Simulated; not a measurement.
# NaLi2Ir, PBE0: a self-consistent calculation at fixed positions

Program: an electronic-structure code (development build), plane waves with its own PAW datasets. The cell is a known structure type with other elements put in, at an estimated volume. It was generated, and needn't be a real material.

## Input

Lengths are in Å, energies in eV and positions fractional. Keys for the starting density, mixing and convergence are left out.

```yaml
crystal:
  lattice:
    - [1.928631, 3.319561, 0.0]
    - [1.928631, -3.319561, 0.0]
    - [0.0, 0.0, -4.798108]
  atoms:
    - { symbol: Na, position: [0.5, 0.5, 0.5] }
    - { symbol: Li, position: [0.166, 0.834, 0.5] }
    - { symbol: Li, position: [0.834, 0.166, 0.5] }
    - { symbol: Ir, position: [0.5, 0.5, 0.0] }
kpoints:
  mp_grid: { grid: [3, 3, 2], shift: [0, 0, 0] }
magnetization:
  spin_polarized: false
scf:
  occupations: { method: fermi_dirac }
hamiltonian:
  pseudopotentials: { kind: paw }
  xc: pbe0
basis:
  ecutwfc: 420
```

## Result

The hybrid ran on the mesh above. Its free energy and density were then corrected to a 5×5×4 mesh, by adding the change that a PBE run showed between the two meshes.

- Free energy: -13823.1255 eV per cell, -3455.7814 eV per atom (its zero depends on the PAW datasets)
- Valence electrons: 32
- k-points at the start of the run: 8
- Spin: not polarised

Electrons near each atom are the smooth valence density's integral over a sphere (radii in Å: Na 1.40, Li 1.40, Ir 1.40). The spheres may overlap, only waves up to 11 Å⁻¹ are summed, and the values aren't ionic charges.

| Atom | Electrons |
|---|---|
| Na 1 | 9.13 |
| Li 2 | 2.89 |
| Li 3 | 2.89 |
| Ir 4 | 15.59 |

Long-wave Fourier components of the smooth valence density, as its integral over the cell times exp(-iG·r), in electrons:

| h k l | d, Å | Re | Im |
|---|---|---|---|
| 0 0 1 | 4.798 | 1.54 | 0.00 |
| 0 1 0 | 3.335 | -15.9 | 0.00 |
| 1 0 0 | 3.335 | -15.9 | 0.00 |
| 1 -1 0 | 3.320 | 15.9 | 0.00 |
| 0 1 1 | 2.739 | -4.37 | 0.00 |
| 0 1 -1 | 2.739 | -4.37 | 0.00 |
| 1 0 1 | 2.739 | -4.37 | 0.00 |
| 1 0 -1 | 2.739 | -4.37 | 0.00 |
| 1 -1 1 | 2.730 | 4.29 | 0.00 |
| 1 -1 -1 | 2.730 | 4.29 | 0.00 |
| 0 0 2 | 2.399 | 16.4 | 0.00 |
| 0 1 2 | 1.948 | -9.10 | 0.00 |
| 0 1 -2 | 1.948 | -9.10 | 0.00 |
| 1 0 2 | 1.948 | -9.10 | 0.00 |

A later search on this cell and these settings reached a state 15 meV per atom lower, so the state above isn't the ground state.
